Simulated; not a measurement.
# Nb2P2S2, r2SCAN: a self-consistent calculation at fixed positions

Program: an electronic-structure code (development build), plane waves with its own PAW datasets. The cell is a slab in vacuum. It was generated, and needn't be a real material.

## Input

Lengths are in Å, energies in eV and positions fractional. Keys for the starting density, mixing and convergence are left out.

```yaml
crystal:
  lattice:
    - [4.64333, 0.0, 0.0]
    - [-0.034748, 3.41451, 0.0]
    - [0.0, 0.0, 14.502637]
  atoms:
    - { symbol: Nb, position: [0.095292, 0.437957, 0.372136], spin: 1.0 }
    - { symbol: Nb, position: [0.088957, 0.289297, 0.164707], spin: 1.0 }
    - { symbol: P, position: [0.798338, 0.834603, 0.283039], spin: 0.0 }
    - { symbol: P, position: [0.438743, 0.852817, 0.279161], spin: 0.0 }
    - { symbol: S, position: [0.139417, 0.82412, 0.036993], spin: 0.0 }
    - { symbol: S, position: [0.629613, 0.298786, 0.096728], spin: 0.0 }
kpoints:
  mp_grid: { grid: [4, 5, 1], shift: [0.0, 0.5, 0.0] }
magnetization:
  spin_polarized: true
scf:
  occupations: { method: cold, width: 0.0747 }
hamiltonian:
  pseudopotentials: { kind: paw }
  xc: r2scan
basis:
  ecutwfc: 500
```

## Result

- Free energy: -12453.9242 eV per cell, -2075.6540 eV per atom (its zero depends on the PAW datasets)
- Energy extrapolated to zero smearing: -12453.9247 eV per cell
- Valence electrons: 48
- k-points at the start of the run: 11
- Spin: collinear
- Total spin moment of the cell: about 0.4 μB

Electrons near each atom are the smooth valence density's integral over a sphere (radii in Å: Nb 1.40, P 1.39, S 1.32). The spheres may overlap, only waves up to 11 Å⁻¹ are summed, and the values aren't ionic charges. The spin moments are the program's own, from other spheres that don't overlap.

| Atom | Electrons | Spin moment, μB |
|---|---|---|
| Nb 1 | 11.31 | 0.56 |
| Nb 2 | 11.32 | -0.04 |
| P 3 | 5.65 | 0.00 |
| P 4 | 5.45 | 0.00 |
| S 5 | 5.19 | -0.35 |
| S 6 | 5.28 | -0.20 |

Long-wave Fourier components of the smooth valence density, as its integral over the cell times exp(-iG·r), in electrons:

| h k l | d, Å | Re | Im |
|---|---|---|---|
| 0 0 1 | 14.503 | 6.35 | -33.9 |
| 0 0 2 | 7.251 | -7.26 | -2.54 |
| 0 0 3 | 4.834 | 3.80 | -8.17 |
| 1 0 0 | 4.643 | 13.8 | -8.69 |
| 1 0 1 | 4.422 | -6.01 | -9.26 |
| 1 0 -1 | 4.422 | 4.51 | 9.56 |
| 1 0 2 | 3.910 | 0.49 | 0.85 |
| 1 0 -2 | 3.910 | -2.42 | -2.08 |
| 0 0 4 | 3.626 | -9.66 | -2.53 |
| 0 1 0 | 3.414 | -5.81 | -6.62 |
| 1 0 3 | 3.349 | -3.63 | -5.62 |
| 1 0 -3 | 3.349 | 3.00 | 4.00 |
| 0 1 1 | 3.324 | -1.87 | 2.08 |
| 0 1 -1 | 3.324 | 9.51 | -6.64 |

This state isn't known to be the ground state.
